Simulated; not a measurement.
# Nd4As4, PBE: a self-consistent calculation at fixed positions

Program: an electronic-structure code (development build), plane waves with its own PAW datasets. The cell is strained, with displaced atoms. It was generated, and needn't be a real material.

## Input

Lengths are in Å, energies in eV and positions fractional. Keys for the starting density, mixing and convergence are left out.

```yaml
crystal:
  lattice:
    - [-2.811815, 3.030543, 5.84286]
    - [3.076769, -3.009003, 5.964566]
    - [2.976031, 3.051511, 0.071624]
  atoms:
    - { symbol: Nd, position: [0.999011, 0.997605, 0.992608] }
    - { symbol: Nd, position: [0.0014, 0.496168, 0.501026] }
    - { symbol: Nd, position: [0.491562, 0.007594, 0.50108] }
    - { symbol: Nd, position: [0.503034, 0.505959, 0.992245] }
    - { symbol: As, position: [0.252435, 0.244202, 0.000687] }
    - { symbol: As, position: [0.259038, 0.758029, 0.477325] }
    - { symbol: As, position: [0.751837, 0.255894, 0.510508] }
    - { symbol: As, position: [0.747281, 0.743534, 0.997308] }
kpoints:
  mp_grid: { grid: [3, 3, 4], shift: [0.0, 0.5, 0.5] }
magnetization:
  spin_polarized: false
scf:
  occupations: { method: fermi_dirac }
  lower_state_search: "off"
hamiltonian:
  pseudopotentials: { kind: paw }
  xc: pbe
basis:
  ecutwfc: 420
```

## Result

- Free energy: -48753.6245 eV per cell, -6094.2031 eV per atom (its zero depends on the PAW datasets)
- Energy extrapolated to zero smearing: -48752.3858 eV per cell
- Valence electrons: 116
- k-points at the start of the run: 18
- Spin: not polarised

Electrons near each atom are the smooth valence density's integral over a sphere (radii in Å: Nd 1.40, As 1.40). The spheres may overlap, only waves up to 11 Å⁻¹ are summed, and the values aren't ionic charges.

| Atom | Electrons |
|---|---|
| Nd 1 | 11.49 |
| Nd 2 | 11.49 |
| Nd 3 | 11.51 |
| Nd 4 | 11.52 |
| As 5 | 14.20 |
| As 6 | 14.19 |
| As 7 | 14.19 |
| As 8 | 14.18 |

Long-wave Fourier components of the smooth valence density, as its integral over the cell times exp(-iG·r), in electrons:

| h k l | d, Å | Re | Im |
|---|---|---|---|
| 0 1 0 | 6.957 | 0.12 | -0.24 |
| 1 0 0 | 6.765 | -1.06 | -0.41 |
| 1 1 0 | 5.899 | -0.09 | -3.80 |
| 0 0 1 | 4.259 | 0.13 | 0.23 |
| 1 -1 0 | 4.215 | 0.04 | -1.70 |
| 1 0 1 | 3.672 | -2.51 | 0.68 |
| 0 1 -1 | 3.634 | -2.31 | 1.23 |
| 0 1 1 | 3.631 | 1.92 | 0.96 |
| 1 2 0 | 3.605 | 1.30 | 1.64 |
| 1 0 -1 | 3.540 | 2.72 | 0.51 |
| 2 1 0 | 3.524 | -0.38 | 1.38 |
| 1 1 1 | 3.511 | -13.3 | 0.39 |
| 0 2 0 | 3.479 | -13.4 | -0.48 |
| 1 1 -1 | 3.398 | -13.3 | 1.07 |

This state isn't known to be the ground state.
